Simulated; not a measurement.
# Ga4Cd8, a composed functional: a self-consistent calculation at fixed positions

Program: an electronic-structure code (development build), plane waves with its own PAW datasets. The cell is a known structure type with other elements put in, then strained and with its atoms displaced. It was generated, and needn't be a real material.

## Input

Lengths are in Å, energies in eV and positions fractional. Keys for the starting density, mixing and convergence are left out.

```yaml
crystal:
  lattice:
    - [2.974472, 5.160725, -0.010964]
    - [-2.936128, 5.138587, -0.009418]
    - [-0.002546, -0.019377, 9.760203]
  atoms:
    - { symbol: Ga, position: [0.281212, 0.368307, 0.078902] }
    - { symbol: Ga, position: [0.684449, 0.638178, 0.508289] }
    - { symbol: Ga, position: [0.356139, 0.314113, 0.434484] }
    - { symbol: Ga, position: [0.614824, 0.713018, 0.922197] }
    - { symbol: Cd, position: [0.986348, 0.989253, 0.061086] }
    - { symbol: Cd, position: [0.014309, 0.014361, 0.479952] }
    - { symbol: Cd, position: [0.331477, 0.843139, 0.262103] }
    - { symbol: Cd, position: [0.155716, 0.160814, 0.769607] }
    - { symbol: Cd, position: [0.858711, 0.337598, 0.277515] }
    - { symbol: Cd, position: [0.618108, 0.211325, 0.743022] }
    - { symbol: Cd, position: [0.803357, 0.826994, 0.237396] }
    - { symbol: Cd, position: [0.072589, 0.708713, 0.726364] }
kpoints:
  mp_grid: { grid: [4, 4, 2], shift: [0.0, 0.0, 0.5] }
magnetization:
  spin_polarized: false
scf:
  occupations: { method: cold, width: 0.032 }
  lower_state_search: "off"
hamiltonian:
  pseudopotentials: { kind: paw }
  xc: { exchange: rpbe, correlation: none }
basis:
  ecutwfc: 420
```

## Result

- Free energy: -80529.5882 eV per cell, -6710.7990 eV per atom (its zero depends on the PAW datasets)
- Energy extrapolated to zero smearing: -80529.5875 eV per cell
- Valence electrons: 212
- k-points at the start of the run: 16
- Spin: not polarised

Electrons near each atom are the smooth valence density's integral over a sphere (radii in Å: Ga 1.40, Cd 1.40). The spheres may overlap, only waves up to 11 Å⁻¹ are summed, and the values aren't ionic charges.

| Atom | Electrons |
|---|---|
| Ga 1 | 11.63 |
| Ga 2 | 11.71 |
| Ga 3 | 11.64 |
| Ga 4 | 11.60 |
| Cd 5 | 18.84 |
| Cd 6 | 18.81 |
| Cd 7 | 18.85 |
| Cd 8 | 18.68 |
| Cd 9 | 18.90 |
| Cd 10 | 18.68 |
| Cd 11 | 18.87 |
| Cd 12 | 18.70 |

Long-wave Fourier components of the smooth valence density, as its integral over the cell times exp(-iG·r), in electrons:

| h k l | d, Å | Re | Im |
|---|---|---|---|
| 0 0 1 | 9.760 | -7.69 | -13.9 |
| 1 1 0 | 5.149 | 18.0 | -4.26 |
| 1 0 0 | 5.143 | 32.6 | 2.18 |
| 0 1 0 | 5.110 | 29.7 | 0.79 |
| 0 0 2 | 4.880 | -39.5 | 2.63 |
| 1 1 -1 | 4.562 | 14.4 | 8.32 |
| 1 0 -1 | 4.554 | -12.4 | 1.23 |
| 1 1 1 | 4.547 | -25.6 | 2.52 |
| 1 0 1 | 4.545 | 10.6 | -7.86 |
| 0 1 -1 | 4.530 | -11.5 | 9.14 |
| 0 1 1 | 4.524 | 19.7 | 0.44 |
| 1 1 -2 | 3.549 | -19.9 | 4.60 |
| 1 0 -2 | 3.544 | -1.26 | 12.7 |
| 1 0 2 | 3.536 | -7.95 | -16.7 |

This state isn't known to be the ground state.
